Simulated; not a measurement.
# SeCl, a composed functional: a self-consistent calculation at fixed positions

Program: an electronic-structure code (development build), plane waves with its own PAW datasets. The cell is a known structure type with other elements put in, at an estimated volume. It was generated, and needn't be a real material.

## Input

Lengths are in Å, energies in eV and positions fractional. Keys for the starting density, mixing and convergence are left out.

```yaml
crystal:
  lattice:
    - [3.765856, 0.0, 0.0]
    - [0.0, 3.765856, 0.0]
    - [0.0, 0.0, 3.765856]
  atoms:
    - { symbol: Se, position: [0.0, 0.0, 0.0] }
    - { symbol: Cl, position: [0.5, 0.5, 0.5] }
kpoints:
  mp_grid: { grid: [5, 5, 5], shift: [0.5, 0.5, 0.5] }
magnetization:
  spin_polarized: false
scf:
  occupations: { method: fermi_dirac, width: 0.08 }
  lower_state_search: "off"
hamiltonian:
  pseudopotentials: { kind: paw }
  xc: { exchange: { rpw86: 0.83, pbe: 0.17 }, correlation: pbe }
basis:
  ecutwfc: 420
```

## Result

- Free energy: -6587.6447 eV per cell, -3293.8224 eV per atom (its zero depends on the PAW datasets)
- Energy extrapolated to zero smearing: -6587.6050 eV per cell
- Valence electrons: 23
- k-points at the start of the run: 10
- Spin: not polarised

Electrons near each atom are the smooth valence density's integral over a sphere (radii in Å: Se 1.40, Cl 1.28). The spheres may overlap, only waves up to 11 Å⁻¹ are summed, and the values aren't ionic charges.

| Atom | Electrons |
|---|---|
| Se 1 | 14.36 |
| Cl 2 | 5.96 |

Long-wave Fourier components of the smooth valence density, as the integral over the cell of the density times exp(-iG·r), in electrons:

| h k l | d, Å | Re | Im |
|---|---|---|---|
| 0 0 1 | 3.766 | 7.65 | 0.00 |
| 0 1 0 | 3.766 | 7.65 | 0.00 |
| 1 0 0 | 3.766 | 7.65 | 0.00 |
| 0 1 1 | 2.663 | 12.7 | 0.00 |
| 0 1 -1 | 2.663 | 12.7 | 0.00 |
| 1 0 1 | 2.663 | 12.7 | 0.00 |
| 1 0 -1 | 2.663 | 12.7 | 0.00 |
| 1 1 0 | 2.663 | 12.7 | 0.00 |
| 1 -1 0 | 2.663 | 12.7 | 0.00 |
| 1 1 1 | 2.174 | 6.64 | 0.00 |
| 1 1 -1 | 2.174 | 6.64 | 0.00 |
| 1 -1 1 | 2.174 | 6.64 | 0.00 |
| 1 -1 -1 | 2.174 | 6.64 | 0.00 |
| 0 0 2 | 1.883 | 8.43 | 0.00 |

This state isn't known to be the ground state.
